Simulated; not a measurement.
# Rh2Pb4, PBE: a self-consistent calculation at fixed positions

Program: an electronic-structure code (development build), plane waves with its own PAW datasets. The cell is strained, with displaced atoms. It was generated, and needn't be a real material.

## Input

Lengths are in Å, energies in eV and positions fractional. Keys for the starting density, mixing and convergence are left out.

```yaml
crystal:
  lattice:
    - [-3.235316, 3.154033, 2.839409]
    - [3.363522, -3.213689, 3.052885]
    - [3.233061, 3.211435, -2.907199]
  atoms:
    - { symbol: Rh, position: [0.198198, 0.237407, 0.981907] }
    - { symbol: Rh, position: [0.765243, 0.75032, 0.050761] }
    - { symbol: Pb, position: [0.681407, 0.223486, 0.857607] }
    - { symbol: Pb, position: [0.190412, 0.369586, 0.542071] }
    - { symbol: Pb, position: [0.323568, 0.809312, 0.171751] }
    - { symbol: Pb, position: [0.892402, 0.691638, 0.505465] }
kpoints:
  mp_grid: { grid: [4, 4, 4], shift: [0.5, 0.0, 0.0] }
magnetization:
  spin_polarized: false
scf:
  occupations: { method: fermi_dirac, width: 0.0114 }
  lower_state_search: "off"
hamiltonian:
  pseudopotentials: { kind: paw }
  xc: pbe
basis:
  ecutwfc: 420
```

## Result

- Free energy: -60430.0524 eV per cell, -10071.6754 eV per atom (its zero depends on the PAW datasets)
- Energy extrapolated to zero smearing: -60430.0515 eV per cell
- Valence electrons: 90
- k-points at the start of the run: 32
- Spin: not polarised

Electrons near each atom are the smooth valence density's integral over a sphere (radii in Å: Rh 1.40, Pb 1.40). The spheres may overlap, only waves up to 11 Å⁻¹ are summed, and the values aren't ionic charges.

| Atom | Electrons |
|---|---|
| Rh 1 | 16.40 |
| Rh 2 | 16.49 |
| Pb 3 | 12.23 |
| Pb 4 | 12.20 |
| Pb 5 | 12.19 |
| Pb 6 | 12.24 |

Long-wave Fourier components of the smooth valence density, as its integral over the cell times exp(-iG·r), in electrons:

| h k l | d, Å | Re | Im |
|---|---|---|---|
| 1 -1 0 | 4.579 | 14.5 | -0.21 |
| 0 0 1 | 4.579 | 17.9 | -0.75 |
| 0 1 0 | 4.490 | -4.11 | 1.55 |
| 0 1 -1 | 4.367 | -9.33 | -0.90 |
| 1 0 -1 | 4.298 | -3.42 | 2.25 |
| 1 0 0 | 4.278 | 8.41 | -2.25 |
| 1 -1 -1 | 3.296 | 7.45 | 1.74 |
| 1 -1 1 | 3.182 | 7.28 | 1.09 |
| 1 1 -1 | 2.943 | 7.37 | -10.1 |
| 1 -2 0 | 2.673 | -16.6 | -1.91 |
| 0 1 1 | 2.652 | 24.7 | -5.40 |
| 1 -2 1 | 2.616 | 16.1 | 1.08 |
| 1 0 -2 | 2.591 | 18.1 | 1.18 |
| 1 0 1 | 2.577 | -10.3 | 3.93 |

This state isn't known to be the ground state.
